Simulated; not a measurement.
# Sb7Be8Na8, a composed functional: a self-consistent calculation at fixed positions

Program: an electronic-structure code (development build), plane waves with its own PAW datasets. The cell is a crystal's, with a point defect. It was generated, and needn't be a real material.

## Input

Lengths are in Å, energies in eV and positions fractional. Keys for the starting density, mixing and convergence are left out.

```yaml
crystal:
  lattice:
    - [6.006278, 3.470058, -0.027735]
    - [-3.989776, 6.915158, -0.030839]
    - [3.986734, -0.0418, 9.004153]
  atoms:
    - { symbol: Sb, position: [0.045575, 0.805498, 0.24468] }
    - { symbol: Sb, position: [0.536365, 0.066547, 0.253405] }
    - { symbol: Sb, position: [0.54312, 0.565769, 0.251476] }
    - { symbol: Sb, position: [0.460302, 0.442555, 0.749817] }
    - { symbol: Sb, position: [0.45907, 0.940202, 0.75357] }
    - { symbol: Sb, position: [0.943988, 0.180839, 0.75643] }
    - { symbol: Sb, position: [0.966329, 0.682698, 0.740599] }
    - { symbol: Be, position: [0.296109, 0.190345, 0.751027] }
    - { symbol: Be, position: [0.305183, 0.687844, 0.74844] }
    - { symbol: Be, position: [0.793867, 0.435879, 0.756371] }
    - { symbol: Be, position: [0.787689, 0.94037, 0.747025] }
    - { symbol: Be, position: [0.201744, 0.064649, 0.251437] }
    - { symbol: Be, position: [0.215533, 0.563314, 0.247288] }
    - { symbol: Be, position: [0.713024, 0.313986, 0.248711] }
    - { symbol: Be, position: [0.708706, 0.813906, 0.251618] }
    - { symbol: Na, position: [0.991463, 0.996421, 0.005917] }
    - { symbol: Na, position: [5.9e-05, 0.504515, 0.999257] }
    - { symbol: Na, position: [0.505542, 0.249667, 0.996084] }
    - { symbol: Na, position: [0.505169, 0.743651, 0.993684] }
    - { symbol: Na, position: [0.245849, 0.36984, 0.504345] }
    - { symbol: Na, position: [0.253312, 0.868105, 0.496371] }
    - { symbol: Na, position: [0.755696, 0.126369, 0.497028] }
    - { symbol: Na, position: [0.747637, 0.633781, 0.501973] }
kpoints:
  mp_grid: { grid: [3, 3, 2], shift: [0.5, 0.5, 0.0] }
magnetization:
  spin_polarized: false
scf:
  occupations: { method: fermi_dirac, width: 0.0254 }
  lower_state_search: "off"
hamiltonian:
  pseudopotentials: { kind: paw }
  xc: { exchange: { b88: 0.15, pbe: 0.85 }, correlation: pbe }
basis:
  ecutwfc: 420
```

## Result

- Free energy: -58048.7723 eV per cell, -2523.8597 eV per atom (its zero depends on the PAW datasets)
- Energy extrapolated to zero smearing: -58048.7637 eV per cell
- Valence electrons: 193
- k-points at the start of the run: 10
- Spin: not polarised

Electrons near each atom are the smooth valence density's integral over a sphere (radii in Å: Sb 1.40, Be 1.31, Na 1.40). The spheres may overlap, only waves up to 11 Å⁻¹ are summed, and the values aren't ionic charges.

| Atom | Electrons |
|---|---|
| Sb 1 | 13.40 |
| Sb 2 | 13.38 |
| Sb 3 | 13.41 |
| Sb 4 | 13.43 |
| Sb 5 | 13.45 |
| Sb 6 | 13.43 |
| Sb 7 | 13.38 |
| Be 8 | 1.99 |
| Be 9 | 2.13 |
| Be 10 | 2.09 |
| Be 11 | 2.18 |
| Be 12 | 1.70 |
| Be 13 | 1.79 |
| Be 14 | 1.72 |
| Be 15 | 2.07 |
| Na 16 | 8.27 |
| Na 17 | 8.28 |
| Na 18 | 8.29 |
| Na 19 | 8.29 |
| Na 20 | 8.28 |
| Na 21 | 8.29 |
| Na 22 | 8.27 |
| Na 23 | 8.29 |

Long-wave Fourier components of the smooth valence density, as its integral over the cell times exp(-iG·r), in electrons:

| h k l | d, Å | Re | Im |
|---|---|---|---|
| 0 0 1 | 9.010 | 0.11 | 14.3 |
| 0 1 0 | 7.782 | 4.60 | 13.7 |
| 0 1 -1 | 6.673 | -12.0 | 4.64 |
| 1 0 0 | 6.491 | -13.0 | 4.57 |
| 1 0 1 | 6.456 | 2.21 | 12.3 |
| 0 1 1 | 5.330 | 11.6 | -5.48 |
| 1 1 0 | 5.191 | 8.79 | 11.0 |
| 1 -1 1 | 5.180 | -13.3 | -2.45 |
| 1 -1 0 | 4.801 | -0.12 | -11.0 |
| 1 1 1 | 4.782 | 9.65 | -5.91 |
| 1 0 -1 | 4.559 | -1.85 | -9.54 |
| 1 0 2 | 4.523 | 11.5 | -6.07 |
| 0 0 2 | 4.505 | -29.9 | 0.54 |
| 0 1 -2 | 4.342 | -6.38 | -11.7 |

This state isn't known to be the ground state.
